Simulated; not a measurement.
# TiNa3F8, r2SCAN: a self-consistent calculation at fixed positions

Program: an electronic-structure code (development build), plane waves with its own PAW datasets. The cell is a known structure type with other elements put in, at an estimated volume. It was generated, and needn't be a real material.

## Input

Lengths are in Å, energies in eV and positions fractional. Keys for the starting density, mixing and convergence are left out.

```yaml
crystal:
  lattice:
    - [0.0, 5.43355426, 0.0]
    - [5.43355426, 0.0, 0.0]
    - [2.71677662, 2.71677662, -5.42564042]
  atoms:
    - { symbol: Ti, position: [0.0, 0.0, 0.0] }
    - { symbol: Na, position: [0.75, 0.25, 0.5] }
    - { symbol: Na, position: [0.25, 0.75, 0.5] }
    - { symbol: F, position: [0.3489, 0.3489, 0.7748] }
    - { symbol: F, position: [0.3489, 0.8763, 0.7748] }
    - { symbol: F, position: [0.8763, 0.8763, 0.7748] }
    - { symbol: F, position: [0.8763, 0.3489, 0.7748] }
    - { symbol: F, position: [0.6511, 0.1237, 0.2252] }
    - { symbol: F, position: [0.6511, 0.6511, 0.2252] }
    - { symbol: F, position: [0.1237, 0.6511, 0.2252] }
    - { symbol: F, position: [0.1237, 0.1237, 0.2252] }
    - { symbol: Na, position: [0.5, 0.5, 0.0] }
kpoints:
  mp_grid: { grid: [4, 4, 4], shift: [0.0, 0.0, 0.0] }
magnetization:
  spin_polarized: false
scf:
  occupations: { method: fermi_dirac }
  lower_state_search: "off"
hamiltonian:
  pseudopotentials: { kind: paw }
  xc: r2scan
basis:
  ecutwfc: 500
```

## Result

- Free energy: -13458.6977 eV per cell, -1121.5581 eV per atom (its zero depends on the PAW datasets)
- Energy extrapolated to zero smearing: -13458.5692 eV per cell
- Valence electrons: 95
- k-points at the start of the run: 13
- Spin: not polarised

Electrons near each atom are the smooth valence density's integral over a sphere (radii in Å: Ti 1.40, Na 1.40, F 0.96). The spheres may overlap, only waves up to 11 Å⁻¹ are summed, and the values aren't ionic charges.

| Atom | Electrons |
|---|---|
| Ti 1 | 10.38 |
| Na 2 | 8.28 |
| Na 3 | 8.28 |
| F 4 | 6.65 |
| F 5 | 6.65 |
| F 6 | 6.65 |
| F 7 | 6.65 |
| F 8 | 6.65 |
| F 9 | 6.65 |
| F 10 | 6.65 |
| F 11 | 6.65 |
| Na 12 | 8.37 |

Long-wave Fourier components of the smooth valence density, as its integral over the cell times exp(-iG·r), in electrons:

| h k l | d, Å | Re | Im |
|---|---|---|---|
| 0 0 1 | 5.426 | 9.84 | 0.00 |
| 0 1 0 | 4.859 | 4.76 | 0.00 |
| 0 1 1 | 4.859 | 4.76 | 0.00 |
| 1 0 0 | 4.859 | 4.76 | 0.00 |
| 1 0 1 | 4.859 | 4.76 | 0.00 |
| 1 -1 0 | 3.842 | 1.16 | 0.00 |
| 1 1 1 | 3.842 | 1.16 | 0.00 |
| 1 1 2 | 3.135 | 27.6 | 0.00 |
| 1 -1 1 | 3.135 | 27.6 | 0.00 |
| 1 -1 -1 | 3.135 | 27.6 | 0.00 |
| 1 1 0 | 3.135 | 27.6 | 0.00 |
| 0 1 2 | 3.011 | -1.77 | 0.00 |
| 0 1 -1 | 3.011 | -1.77 | 0.00 |
| 1 0 2 | 3.011 | -1.77 | 0.00 |

This state isn't known to be the ground state.
